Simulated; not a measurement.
# Bi2Se2AuO6Ti2B2Ca, r2SCAN: a self-consistent calculation at fixed positions

Program: an electronic-structure code (development build), plane waves with its own PAW datasets. The cell is a stack of two films. It was generated, and needn't be a real material.

## Input

Lengths are in Å, energies in eV and positions fractional. Keys for the starting density, mixing and convergence are left out.

```yaml
crystal:
  lattice:
    - [4.680982, -0.005999, -0.06075]
    - [-2.31371, 4.422795, 0.100865]
    - [-0.166963, 0.197607, 12.691173]
  atoms:
    - { symbol: Bi, position: [0.871137, 0.314024, 0.261432] }
    - { symbol: Bi, position: [0.176834, 0.972891, 0.042649] }
    - { symbol: Se, position: [0.544314, 0.667851, 0.493798] }
    - { symbol: Se, position: [0.22606, 0.032057, 0.346439] }
    - { symbol: Au, position: [0.518577, 0.672694, 0.161084] }
    - { symbol: O, position: [0.43777, 0.051554, 0.630794] }
    - { symbol: O, position: [0.513438, 0.495462, 0.836749] }
    - { symbol: Ti, position: [0.847527, 0.551931, 0.610023] }
    - { symbol: Ti, position: [0.119262, 0.024376, 0.851969] }
    - { symbol: O, position: [0.844773, 0.967604, 0.64236] }
    - { symbol: O, position: [0.316233, 0.496725, 0.631625] }
    - { symbol: O, position: [0.122087, 0.577452, 0.817738] }
    - { symbol: O, position: [0.64676, 0.052873, 0.845703] }
    - { symbol: B, position: [0.623736, 0.020338, 0.702658] }
    - { symbol: B, position: [0.331139, 0.552144, 0.75548] }
    - { symbol: Ca, position: [0.766571, 0.353804, 0.955701] }
kpoints:
  mp_grid: { grid: [4, 4, 2], shift: [0.0, 0.5, 0.0] }
magnetization:
  spin_polarized: false
scf:
  occupations: { method: fermi_dirac, width: 0.0143 }
  lower_state_search: "off"
hamiltonian:
  pseudopotentials: { kind: paw }
  xc: r2scan
basis:
  ecutwfc: 500
```

## Result

- Free energy: -59495.1173 eV per cell, -3718.4448 eV per atom (its zero depends on the PAW datasets)
- Energy extrapolated to zero smearing: -59495.1138 eV per cell
- Valence electrons: 157
- k-points at the start of the run: 16
- Spin: not polarised

Electrons near each atom are the smooth valence density's integral over a sphere (radii in Å: Bi 1.40, Se 1.40, Au 1.40, O 0.95, Ti 1.40, B 1.15, Ca 1.40). The spheres may overlap, only waves up to 11 Å⁻¹ are summed, and the values aren't ionic charges.

| Atom | Electrons |
|---|---|
| Bi 1 | 12.64 |
| Bi 2 | 13.14 |
| Se 3 | 15.05 |
| Se 4 | 14.83 |
| Au 5 | 17.76 |
| O 6 | 5.88 |
| O 7 | 5.85 |
| Ti 8 | 10.71 |
| Ti 9 | 10.80 |
| O 10 | 5.79 |
| O 11 | 5.71 |
| O 12 | 5.92 |
| O 13 | 5.70 |
| B 14 | 4.61 |
| B 15 | 4.75 |
| Ca 16 | 8.99 |

Long-wave Fourier components of the smooth valence density, as its integral over the cell times exp(-iG·r), in electrons:

| h k l | d, Å | Re | Im |
|---|---|---|---|
| 0 0 1 | 12.683 | 1.75 | 6.19 |
| 0 0 2 | 6.342 | -8.20 | -4.26 |
| 0 1 0 | 4.418 | 2.17 | 9.95 |
| 0 0 3 | 4.228 | -5.98 | 18.6 |
| 0 1 1 | 4.214 | 8.49 | -11.4 |
| 1 0 0 | 4.145 | -11.7 | -3.05 |
| 0 1 -1 | 4.132 | 7.10 | -4.80 |
| 1 -1 0 | 4.126 | 11.0 | -3.36 |
| 1 -1 -1 | 3.968 | -7.95 | -4.11 |
| 1 0 -1 | 3.950 | 12.5 | -7.60 |
| 1 0 1 | 3.930 | 3.98 | -1.67 |
| 1 -1 1 | 3.881 | -3.72 | -9.33 |
| 0 1 2 | 3.680 | 20.1 | 26.7 |
| 0 1 -2 | 3.573 | -19.6 | -4.26 |

This state isn't known to be the ground state.
